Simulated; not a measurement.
# Bi4Cu2CdS9, RPBE: a self-consistent calculation at fixed positions

Program: an electronic-structure code (development build), plane waves with its own PAW datasets. The cell is a known structure type with other elements put in, then strained and with its atoms displaced. It was generated, and needn't be a real material.

## Input

Lengths are in Å, energies in eV and positions fractional. Keys for the starting density, mixing and convergence are left out.

```yaml
crystal:
  lattice:
    - [-0.113097, 4.084694, 0.006993]
    - [6.478051, -2.227825, -0.037014]
    - [2.61135, -0.099253, -14.094615]
  atoms:
    - { symbol: Bi, position: [0.784163, 0.480377, 0.880378] }
    - { symbol: Bi, position: [0.249731, 0.487044, 0.14376] }
    - { symbol: Bi, position: [0.296308, 0.662492, 0.568782] }
    - { symbol: Bi, position: [0.608771, 0.263413, 0.425474] }
    - { symbol: Cu, position: [0.048654, 0.060922, 0.691695] }
    - { symbol: Cu, position: [0.950294, 0.942235, 0.332266] }
    - { symbol: Cd, position: [0.033937, 0.971251, 0.018386] }
    - { symbol: S, position: [0.634516, 0.272408, 0.032425] }
    - { symbol: S, position: [0.402207, 0.733066, 0.000566] }
    - { symbol: S, position: [0.00018, 0.173058, 0.854508] }
    - { symbol: S, position: [0.871481, 0.811704, 0.17541] }
    - { symbol: S, position: [0.053695, 0.976052, 0.516731] }
    - { symbol: S, position: [0.662305, 0.418106, 0.599881] }
    - { symbol: S, position: [0.250901, 0.640796, 0.372607] }
    - { symbol: S, position: [0.387365, 0.785597, 0.733495] }
    - { symbol: S, position: [0.573259, 0.17267, 0.255002] }
kpoints:
  mp_grid: { grid: [5, 3, 2], shift: [0.0, 0.5, 0.5] }
magnetization:
  spin_polarized: false
scf:
  occupations: { method: fermi_dirac }
  lower_state_search: "off"
hamiltonian:
  pseudopotentials: { kind: paw }
  xc: rpbe
basis:
  ecutwfc: 420
```

## Result

- Free energy: -79321.3257 eV per cell, -4957.5829 eV per atom (its zero depends on the PAW datasets)
- Energy extrapolated to zero smearing: -79321.1579 eV per cell
- Valence electrons: 172
- k-points at the start of the run: 15
- Spin: not polarised

Electrons near each atom are the smooth valence density's integral over a sphere (radii in Å: Bi 1.40, Cu 1.40, Cd 1.40, S 1.32). The spheres may overlap, only waves up to 11 Å⁻¹ are summed, and the values aren't ionic charges.

| Atom | Electrons |
|---|---|
| Bi 1 | 12.73 |
| Bi 2 | 12.70 |
| Bi 3 | 12.78 |
| Bi 4 | 12.66 |
| Cu 5 | 17.98 |
| Cu 6 | 18.10 |
| Cd 7 | 18.88 |
| S 8 | 5.44 |
| S 9 | 5.46 |
| S 10 | 5.24 |
| S 11 | 5.30 |
| S 12 | 5.31 |
| S 13 | 5.35 |
| S 14 | 5.13 |
| S 15 | 5.19 |
| S 16 | 5.22 |

Long-wave Fourier components of the smooth valence density, as its integral over the cell times exp(-iG·r), in electrons:

| h k l | d, Å | Re | Im |
|---|---|---|---|
| 0 0 1 | 14.081 | -0.68 | -4.94 |
| 0 0 2 | 7.040 | 11.0 | -2.69 |
| 0 1 0 | 6.301 | 21.9 | 1.47 |
| 0 1 1 | 6.200 | -0.95 | -2.89 |
| 0 1 -1 | 5.388 | -8.33 | 2.43 |
| 0 1 2 | 5.203 | 1.09 | 6.34 |
| 0 0 3 | 4.694 | 27.3 | -6.75 |
| 0 1 -2 | 4.312 | -16.8 | -0.54 |
| 0 1 3 | 4.154 | 40.2 | -11.7 |
| 1 -1 0 | 3.945 | 27.1 | -6.58 |
| 1 -1 -1 | 3.861 | 6.97 | 1.17 |
| 1 0 0 | 3.820 | 33.2 | -5.72 |
| 1 -1 1 | 3.740 | 6.95 | -3.63 |
| 1 0 1 | 3.738 | 12.6 | 6.68 |

This state isn't known to be the ground state.
